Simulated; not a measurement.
# V2O4, r2SCAN +U: a self-consistent calculation at fixed positions

Program: an electronic-structure code (development build), plane waves with its own PAW datasets. The cell is a known structure type with other elements put in, at an estimated volume. It was generated, and needn't be a real material.

## Input

Lengths are in Å, energies in eV and positions fractional. Keys for the starting density, mixing and convergence are left out.

```yaml
crystal:
  lattice:
    - [4.63700008, 0.0, 0.0]
    - [0.0, 4.63700008, 0.0]
    - [0.0, 0.0, 3.04813978]
  atoms:
    - { symbol: V, position: [0.0, 0.0, 0.0], spin: 1.0 }
    - { symbol: V, position: [0.5, 0.5, 0.5], spin: 1.0 }
    - { symbol: O, position: [0.304, 0.304, 0.0] }
    - { symbol: O, position: [0.696, 0.696, 0.0] }
    - { symbol: O, position: [0.804, 0.196, 0.5] }
    - { symbol: O, position: [0.196, 0.804, 0.5] }
kpoints:
  mp_grid: { grid: [4, 4, 6], shift: [0.0, 0.0, 0.5] }
magnetization:
  spin_polarized: true
scf:
  occupations: { method: fermi_dirac, width: 0.0585 }
hamiltonian:
  pseudopotentials: { kind: paw }
  xc: r2scan
  hubbard:
    projectors: all-electron-ortho-atomic
    sites: [{ species: V, l: d, u_eff: 3.09 }]
basis:
  ecutwfc: 500
```

## Result

- Free energy: -8108.3591 eV per cell, -1351.3932 eV per atom (its zero depends on the PAW datasets)
- Energy extrapolated to zero smearing: -8108.3591 eV per cell
- Valence electrons: 50
- k-points at the start of the run: 18
- Spin: collinear
- Total spin moment of the cell: about 2.0 μB

Electrons near each atom are the smooth valence density's integral over a sphere (radii in Å: V 1.40, O 0.95). The spheres may overlap, only waves up to 11 Å⁻¹ are summed, and the values aren't ionic charges. The spin moments are the program's own, from other spheres that don't overlap.

| Atom | Electrons | Spin moment, μB |
|---|---|---|
| V 1 | 12.63 | 0.96 |
| V 2 | 12.63 | 0.96 |
| O 3 | 5.73 | -0.09 |
| O 4 | 5.73 | -0.09 |
| O 5 | 5.73 | -0.09 |
| O 6 | 5.73 | -0.09 |

Long-wave Fourier components of the smooth valence density, as its integral over the cell times exp(-iG·r), in electrons:

| h k l | d, Å | Re | Im |
|---|---|---|---|
| 1 1 0 | 3.279 | 19.1 | 0.00 |
| 1 -1 0 | 3.279 | 19.1 | 0.00 |
| 0 1 1 | 2.547 | 8.91 | 0.00 |
| 0 1 -1 | 2.547 | 8.91 | 0.00 |
| 1 0 1 | 2.547 | 8.91 | 0.00 |
| 1 0 -1 | 2.547 | 8.91 | 0.00 |
| 0 2 0 | 2.318 | 1.92 | 0.00 |
| 2 0 0 | 2.318 | 1.92 | 0.00 |
| 1 1 1 | 2.232 | -12.3 | 0.00 |
| 1 1 -1 | 2.232 | -12.3 | 0.00 |
| 1 -1 1 | 2.232 | 12.3 | 0.00 |
| 1 -1 -1 | 2.232 | 12.3 | 0.00 |
| 1 2 0 | 2.074 | 7.72 | 0.00 |
| 1 -2 0 | 2.074 | -7.72 | 0.00 |

This state isn't known to be the ground state.
